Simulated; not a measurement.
# Os, HSE06: a self-consistent calculation at fixed positions

Program: an electronic-structure code (development build), plane waves with its own PAW datasets. The cell matches entry 1534943 of the Crystallography Open Database, at 0.992 times its volume per atom.

## Input

Lengths are in Å, energies in eV and positions fractional. Keys for the starting density, mixing and convergence are left out.

```yaml
crystal:
  lattice:
    - [0.0, 1.93981321, 1.93981321]
    - [1.93981321, 0.0, 1.93981321]
    - [1.93981321, 1.93981321, 0.0]
  atoms:
    - { symbol: Os, position: [0.0, 0.0, 0.0], spin: 2.0 }
kpoints:
  mp_grid: { grid: [8, 8, 8], shift: [0, 0, 0] }
magnetization:
  spin_polarized: true
scf:
  occupations: { method: fermi_dirac }
hamiltonian:
  pseudopotentials: { kind: paw }
  xc: hse06
basis:
  ecutwfc: 420
```

## Result

- Free energy: -11385.6696 eV per cell, -11385.6696 eV per atom (its zero depends on the PAW datasets)
- Energy extrapolated to zero smearing: -11385.6560 eV per cell
- Valence electrons: 16
- k-points at the start of the run: 29
- Spin: collinear, with every site's spin moment under 0.01 μB

Electrons near each atom are the smooth valence density's integral over a sphere (radii in Å: Os 1.40). The spheres may overlap, only waves up to 11 Å⁻¹ are summed, and the values aren't ionic charges.

| Atom | Electrons |
|---|---|
| Os 1 | 15.04 |

Long-wave Fourier components of the smooth valence density, as its integral over the cell times exp(-iG·r), in electrons:

| h k l | d, Å | Re | Im |
|---|---|---|---|
| 0 0 1 | 2.240 | 6.12 | 0.00 |
| 0 1 0 | 2.240 | 6.12 | 0.00 |
| 1 0 0 | 2.240 | 6.12 | 0.00 |
| 1 1 1 | 2.240 | 6.12 | 0.00 |
| 0 1 1 | 1.940 | 4.74 | 0.00 |
| 1 0 1 | 1.940 | 4.74 | 0.00 |
| 1 1 0 | 1.940 | 4.74 | 0.00 |
| 0 1 -1 | 1.372 | 1.94 | 0.00 |
| 1 0 -1 | 1.372 | 1.94 | 0.00 |
| 1 1 2 | 1.372 | 1.94 | 0.00 |
| 1 2 1 | 1.372 | 1.94 | 0.00 |
| 1 -1 0 | 1.372 | 1.94 | 0.00 |
| 2 1 1 | 1.372 | 1.94 | 0.00 |
| 0 1 2 | 1.170 | 0.94 | 0.00 |

This state isn't known to be the ground state.
